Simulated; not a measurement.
# Cl4Cr2, PBEsol with spin-orbit coupling: a self-consistent calculation at fixed positions

Program: an electronic-structure code (development build), plane waves with its own PAW datasets. The cell is a known structure type with other elements put in, at an estimated volume. It was generated, and needn't be a real material.

## Input

Lengths are in Å, energies in eV and positions fractional. Keys for the starting density, mixing and convergence are left out.

```yaml
crystal:
  lattice:
    - [2.05909643, 3.56646578, 0.0]
    - [6.17728929, -3.56646578, 0.0]
    - [0.0, 0.0, 4.25685219]
  atoms:
    - { symbol: Cl, position: [0.0, 0.3333, 0.5] }
    - { symbol: Cl, position: [0.5, 0.8333, 0.5] }
    - { symbol: Cl, position: [0.49995, 0.16665, 0.5] }
    - { symbol: Cl, position: [0.99995, 0.66665, 0.5] }
    - { symbol: Cr, position: [0.0, 0.0, 0.0], spin: 3, spin_axis: [0.5, 0.86603, 0.0] }
    - { symbol: Cr, position: [0.5, 0.5, 0.0], spin: 3, spin_axis: [0.5, 0.86603, 0.0] }
kpoints:
  mp_grid: { grid: [5, 3, 4], shift: [0.0, 0.5, 0.0] }
magnetization:
  noncollinear: true
  spin_orbit: true
scf:
  occupations: { method: gaussian, width: 0.0596 }
hamiltonian:
  pseudopotentials: { kind: paw_fr }
  xc: pbesol
basis:
  ecutwfc: 420
```

## Result

- Free energy: -10935.0056 eV per cell, -1822.5009 eV per atom (its zero depends on the PAW datasets)
- Energy extrapolated to zero smearing: -10935.0038 eV per cell
- Valence electrons: 56
- k-points at the start of the run: 32
- Spin: spinor wavefunctions
- Total spin moment of the cell: about (4.5, 7.9, 0.0) μB

Electrons near each atom are the smooth valence density's integral over a sphere (radii in Å: Cl 1.28, Cr 1.40). The spheres may overlap, only waves up to 11 Å⁻¹ are summed, and the values aren't ionic charges. The spin moments are the program's own, under a smooth weight round each atom that overlaps its neighbours', so an atom can show some of a neighbour's spin and they needn't add up to the total.

| Atom | Electrons | Spin moment (x, y, z), μB |
|---|---|---|
| Cl 1 | 6.27 | -0.06, -0.10, 0.00 |
| Cl 2 | 6.27 | -0.06, -0.10, 0.00 |
| Cl 3 | 6.27 | -0.06, -0.10, 0.00 |
| Cl 4 | 6.27 | -0.06, -0.10, 0.00 |
| Cr 5 | 12.63 | 1.94, 3.35, 0.00 |
| Cr 6 | 12.63 | 1.94, 3.35, 0.00 |

Long-wave Fourier components of the smooth valence density, as the integral over the cell of the density times exp(-iG·r), in electrons:

| h k l | d, Å | Re | Im |
|---|---|---|---|
| 0 0 1 | 4.257 | 2.48 | 0.00 |
| 1 -1 0 | 3.567 | 12.2 | 0.00 |
| 0 2 0 | 3.567 | 12.2 | 0.00 |
| 1 1 0 | 3.567 | 12.2 | 0.00 |
| 1 -1 1 | 2.734 | 23.7 | 0.00 |
| 1 -1 -1 | 2.734 | 23.7 | 0.00 |
| 0 2 1 | 2.734 | 23.7 | 0.00 |
| 0 2 -1 | 2.734 | 23.7 | 0.00 |
| 1 1 1 | 2.734 | 23.7 | 0.00 |
| 1 1 -1 | 2.734 | 23.7 | 0.00 |
| 0 0 2 | 2.128 | 21.1 | 0.00 |
| 1 -3 0 | 2.059 | 20.3 | 0.00 |
| 2 0 0 | 2.059 | 20.3 | 0.00 |
| 1 3 0 | 2.059 | 20.3 | 0.00 |

This state isn't known to be the ground state.
